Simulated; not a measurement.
# As2S2Hf2, a composed functional: a self-consistent calculation at fixed positions

Program: an electronic-structure code (development build), plane waves with its own PAW datasets. The cell is a known structure type with other elements put in, at an estimated volume. It was generated, and needn't be a real material.

## Input

Lengths are in Å, energies in eV and positions fractional. Keys for the starting density, mixing and convergence are left out.

```yaml
crystal:
  lattice:
    - [3.5884, 0.0, 0.0]
    - [0.0, 3.5884, 0.0]
    - [0.0, 0.0, 8.155455]
  atoms:
    - { symbol: As, position: [0.0, 0.0, 0.0] }
    - { symbol: As, position: [0.5, 0.5, 0.0] }
    - { symbol: S, position: [0.0, 0.5, 0.615] }
    - { symbol: S, position: [0.5, 0.0, 0.385] }
    - { symbol: Hf, position: [0.0, 0.5, 0.269] }
    - { symbol: Hf, position: [0.5, 0.0, 0.731] }
kpoints:
  mp_grid: { grid: [5, 5, 3], shift: [0.5, 0.5, 0.0] }
magnetization:
  spin_polarized: false
scf:
  occupations: { method: fermi_dirac, width: 0.011 }
  lower_state_search: "off"
hamiltonian:
  pseudopotentials: { kind: paw }
  xc: { exchange: r2scan, correlation: pbesol }
basis:
  ecutwfc: 500
```

## Result

- Free energy: -43054.2055 eV per cell, -7175.7009 eV per atom (its zero depends on the PAW datasets)
- Energy extrapolated to zero smearing: -43054.2051 eV per cell
- Valence electrons: 94
- k-points at the start of the run: 12
- Spin: not polarised

Electrons near each atom are the smooth valence density's integral over a sphere (radii in Å: As 1.40, S 1.32, Hf 1.40). The spheres may overlap, only waves up to 11 Å⁻¹ are summed, and the values aren't ionic charges.

| Atom | Electrons |
|---|---|
| As 1 | 14.54 |
| As 2 | 14.54 |
| S 3 | 5.52 |
| S 4 | 5.52 |
| Hf 5 | 23.87 |
| Hf 6 | 23.87 |

Long-wave Fourier components of the smooth valence density, as its integral over the cell times exp(-iG·r), in electrons:

| h k l | d, Å | Re | Im |
|---|---|---|---|
| 0 0 1 | 8.155 | 14.3 | 0.00 |
| 0 0 2 | 4.078 | -14.9 | 0.00 |
| 0 1 1 | 3.284 | 0.00 | 32.4 |
| 0 1 -1 | 3.284 | 0.00 | -32.4 |
| 1 0 1 | 3.284 | 0.00 | -32.4 |
| 1 0 -1 | 3.284 | 0.00 | 32.4 |
| 0 0 3 | 2.719 | 32.5 | 0.00 |
| 0 1 2 | 2.694 | 0.00 | -3.18 |
| 0 1 -2 | 2.694 | 0.00 | 3.18 |
| 1 0 2 | 2.694 | 0.00 | 3.18 |
| 1 0 -2 | 2.694 | 0.00 | -3.18 |
| 1 1 0 | 2.537 | -16.5 | 0.00 |
| 1 -1 0 | 2.537 | -16.5 | 0.00 |
| 1 1 1 | 2.423 | 23.3 | 0.00 |

This state isn't known to be the ground state.
